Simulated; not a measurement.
# SrCoAs3, HSE06: a self-consistent calculation at fixed positions

Program: an electronic-structure code (development build), plane waves with its own PAW datasets. The cell is a known structure type with other elements put in, at an estimated volume. It was generated, and needn't be a real material.

## Input

Lengths are in Å, energies in eV and positions fractional. Keys for the starting density, mixing and convergence are left out.

```yaml
crystal:
  lattice:
    - [4.45976389, 0.0, 0.0]
    - [0.0, 4.45976389, 0.0]
    - [0.0, 0.0, 4.45976389]
  atoms:
    - { symbol: Sr, position: [0.0, 0.0, 0.0] }
    - { symbol: Co, position: [0.5, 0.5, 0.5], spin: 3.0 }
    - { symbol: As, position: [0.5, 0.5, 0.0] }
    - { symbol: As, position: [0.0, 0.5, 0.5] }
    - { symbol: As, position: [0.5, 0.0, 0.5] }
kpoints:
  mp_grid: { grid: [4, 4, 4], shift: [0, 0, 0] }
magnetization:
  spin_polarized: true
scf:
  occupations: { method: fermi_dirac }
hamiltonian:
  pseudopotentials: { kind: paw }
  xc: hse06
basis:
  ecutwfc: 420
```

## Result

- Free energy: -23242.1785 eV per cell, -4648.4357 eV per atom (its zero depends on the PAW datasets)
- Energy extrapolated to zero smearing: -23242.1509 eV per cell
- Valence electrons: 72
- k-points at the start of the run: 10
- Spin: collinear
- Total spin moment of the cell: about 2.0 μB

Electrons near each atom are the smooth valence density's integral over a sphere (radii in Å: Sr 1.40, Co 1.39, As 1.40). The spheres may overlap, only waves up to 11 Å⁻¹ are summed, and the values aren't ionic charges. The spin moments are the program's own, from other spheres that don't overlap.

| Atom | Electrons | Spin moment, μB |
|---|---|---|
| Sr 1 | 8.20 | 0.05 |
| Co 2 | 17.73 | 1.35 |
| As 3 | 14.26 | 0.07 |
| As 4 | 14.26 | 0.07 |
| As 5 | 14.26 | 0.07 |

Long-wave Fourier components of the smooth valence density, as its integral over the cell times exp(-iG·r), in electrons:

| h k l | d, Å | Re | Im |
|---|---|---|---|
| 0 0 1 | 4.460 | -20.3 | 0.00 |
| 0 1 0 | 4.460 | -20.3 | 0.00 |
| 1 0 0 | 4.460 | -20.3 | 0.00 |
| 0 1 1 | 3.154 | 7.47 | 0.00 |
| 0 1 -1 | 3.154 | 7.47 | 0.00 |
| 1 0 1 | 3.154 | 7.47 | 0.00 |
| 1 0 -1 | 3.154 | 7.47 | 0.00 |
| 1 1 0 | 3.154 | 7.47 | 0.00 |
| 1 -1 0 | 3.154 | 7.47 | 0.00 |
| 1 1 1 | 2.575 | 19.0 | 0.00 |
| 1 1 -1 | 2.575 | 19.0 | 0.00 |
| 1 -1 1 | 2.575 | 19.0 | 0.00 |
| 1 -1 -1 | 2.575 | 19.0 | 0.00 |
| 0 0 2 | 2.230 | 37.2 | 0.00 |

This state isn't known to be the ground state.
